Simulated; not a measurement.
# Cu4Pd4Sm4, a composed functional: a self-consistent calculation at fixed positions

Program: an electronic-structure code (development build), plane waves with its own PAW datasets. The cell is a known structure type with other elements put in, at an estimated volume. It was generated, and needn't be a real material.

## Input

Lengths are in Å, energies in eV and positions fractional. Keys for the starting density, mixing and convergence are left out.

```yaml
crystal:
  lattice:
    - [6.88954313, 0.0, 0.0]
    - [0.0, 4.36039857, 0.0]
    - [0.0, 0.0, 7.4726852]
  atoms:
    - { symbol: Cu, position: [0.301, 0.25, 0.41] }
    - { symbol: Cu, position: [0.199, 0.75, 0.91] }
    - { symbol: Cu, position: [0.801, 0.25, 0.09] }
    - { symbol: Cu, position: [0.699, 0.75, 0.59] }
    - { symbol: Pd, position: [0.199, 0.25, 0.09] }
    - { symbol: Pd, position: [0.301, 0.75, 0.59] }
    - { symbol: Pd, position: [0.699, 0.25, 0.41] }
    - { symbol: Pd, position: [0.801, 0.75, 0.91] }
    - { symbol: Sm, position: [0.0, 0.25, 0.7] }
    - { symbol: Sm, position: [0.5, 0.75, 0.2] }
    - { symbol: Sm, position: [0.5, 0.25, 0.8] }
    - { symbol: Sm, position: [0.0, 0.75, 0.3] }
kpoints:
  mp_grid: { grid: [3, 4, 3], shift: [0.5, 0.5, 0.0] }
magnetization:
  spin_polarized: false
scf:
  occupations: { method: fermi_dirac }
  lower_state_search: "off"
hamiltonian:
  pseudopotentials: { kind: paw }
  xc: { exchange: { slater: 0.57, rpbe: 0.43 }, correlation: pbe }
basis:
  ecutwfc: 420
```

## Result

- Free energy: -86148.2338 eV per cell, -7179.0195 eV per atom (its zero depends on the PAW datasets)
- Energy extrapolated to zero smearing: -86146.6124 eV per cell
- Valence electrons: 212
- k-points at the start of the run: 8
- Spin: not polarised

Electrons near each atom are the smooth valence density's integral over a sphere (radii in Å: Cu 1.40, Pd 1.40, Sm 1.40). The spheres may overlap, only waves up to 11 Å⁻¹ are summed, and the values aren't ionic charges.

| Atom | Electrons |
|---|---|
| Cu 1 | 18.71 |
| Cu 2 | 18.71 |
| Cu 3 | 18.71 |
| Cu 4 | 18.71 |
| Pd 5 | 17.36 |
| Pd 6 | 17.36 |
| Pd 7 | 17.36 |
| Pd 8 | 17.36 |
| Sm 9 | 13.73 |
| Sm 10 | 13.73 |
| Sm 11 | 13.73 |
| Sm 12 | 13.73 |

Long-wave Fourier components of the smooth valence density, as its integral over the cell times exp(-iG·r), in electrons:

| h k l | d, Å | Re | Im |
|---|---|---|---|
| 1 0 1 | 5.065 | 19.2 | 0.00 |
| 1 0 -1 | 5.065 | 19.2 | 0.00 |
| 0 1 1 | 3.766 | -23.3 | 0.00 |
| 0 1 -1 | 3.766 | 23.3 | 0.00 |
| 0 0 2 | 3.736 | 16.2 | 0.00 |
| 2 0 0 | 3.445 | -51.6 | 0.00 |
| 1 1 1 | 3.305 | 8.55 | 0.00 |
| 1 1 -1 | 3.305 | 8.55 | 0.00 |
| 1 -1 1 | 3.305 | -8.55 | 0.00 |
| 1 -1 -1 | 3.305 | -8.55 | 0.00 |
| 1 0 2 | 3.284 | 9.21 | 0.00 |
| 1 0 -2 | 3.284 | -9.21 | 0.00 |
| 2 0 1 | 3.128 | 3.63 | 0.00 |
| 2 0 -1 | 3.128 | -3.63 | 0.00 |

This state isn't known to be the ground state.
